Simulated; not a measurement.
# ThZn2, r2SCAN: a self-consistent calculation at fixed positions

Program: an electronic-structure code (development build), plane waves with its own PAW datasets. The cell matches entry 1527750 of the Crystallography Open Database, at 0.982 times its volume per atom.

## Input

Lengths are in Å, energies in eV and positions fractional. Keys for the starting density, mixing and convergence are left out.

```yaml
crystal:
  lattice:
    - [4.17387645, 0.0, 0.0]
    - [-2.08693822, 3.61468632, 0.0]
    - [0.0, 0.0, 4.14406305]
  atoms:
    - { symbol: Th, position: [0.0, 0.0, 0.0] }
    - { symbol: Zn, position: [0.3333, 0.6667, 0.5] }
    - { symbol: Zn, position: [0.6666, 0.3333, 0.5] }
kpoints:
  mp_grid: { grid: [5, 5, 4], shift: [0.0, 0.0, 0.0] }
magnetization:
  spin_polarized: false
scf:
  occupations: { method: fermi_dirac }
hamiltonian:
  pseudopotentials: { kind: paw }
  xc: r2scan
basis:
  ecutwfc: 500
```

## Result

- Free energy: -19896.5940 eV per cell, -6632.1980 eV per atom (its zero depends on the PAW datasets)
- Energy extrapolated to zero smearing: -19896.5188 eV per cell
- Valence electrons: 36
- k-points at the start of the run: 27
- Spin: not polarised

Electrons near each atom are the smooth valence density's integral over a sphere (radii in Å: Th 1.40, Zn 1.40). The spheres may overlap, only waves up to 11 Å⁻¹ are summed, and the values aren't ionic charges.

| Atom | Electrons |
|---|---|
| Th 1 | 8.51 |
| Zn 2 | 11.68 |
| Zn 3 | 11.68 |

Long-wave Fourier components of the smooth valence density, as its integral over the cell times exp(-iG·r), in electrons:

| h k l | d, Å | Re | Im |
|---|---|---|---|
| 0 0 1 | 4.144 | -13.4 | 0.00 |
| 0 1 0 | 3.615 | -4.07 | 0.00 |
| 1 0 0 | 3.615 | -4.08 | 0.00 |
| 1 -1 0 | 3.615 | -4.08 | 0.00 |
| 0 1 1 | 2.724 | 10.9 | 0.00 |
| 0 1 -1 | 2.724 | 10.9 | 0.00 |
| 1 0 1 | 2.724 | 10.9 | 0.00 |
| 1 0 -1 | 2.724 | 10.9 | 0.00 |
| 1 -1 1 | 2.724 | 10.9 | 0.00 |
| 1 -1 -1 | 2.724 | 10.9 | 0.00 |
| 1 1 0 | 2.087 | 14.4 | 0.00 |
| 1 -2 0 | 2.087 | 14.4 | 0.00 |
| 2 -1 0 | 2.087 | 14.4 | 0.01 |
| 0 0 2 | 2.072 | 14.3 | 0.00 |

This state isn't known to be the ground state.
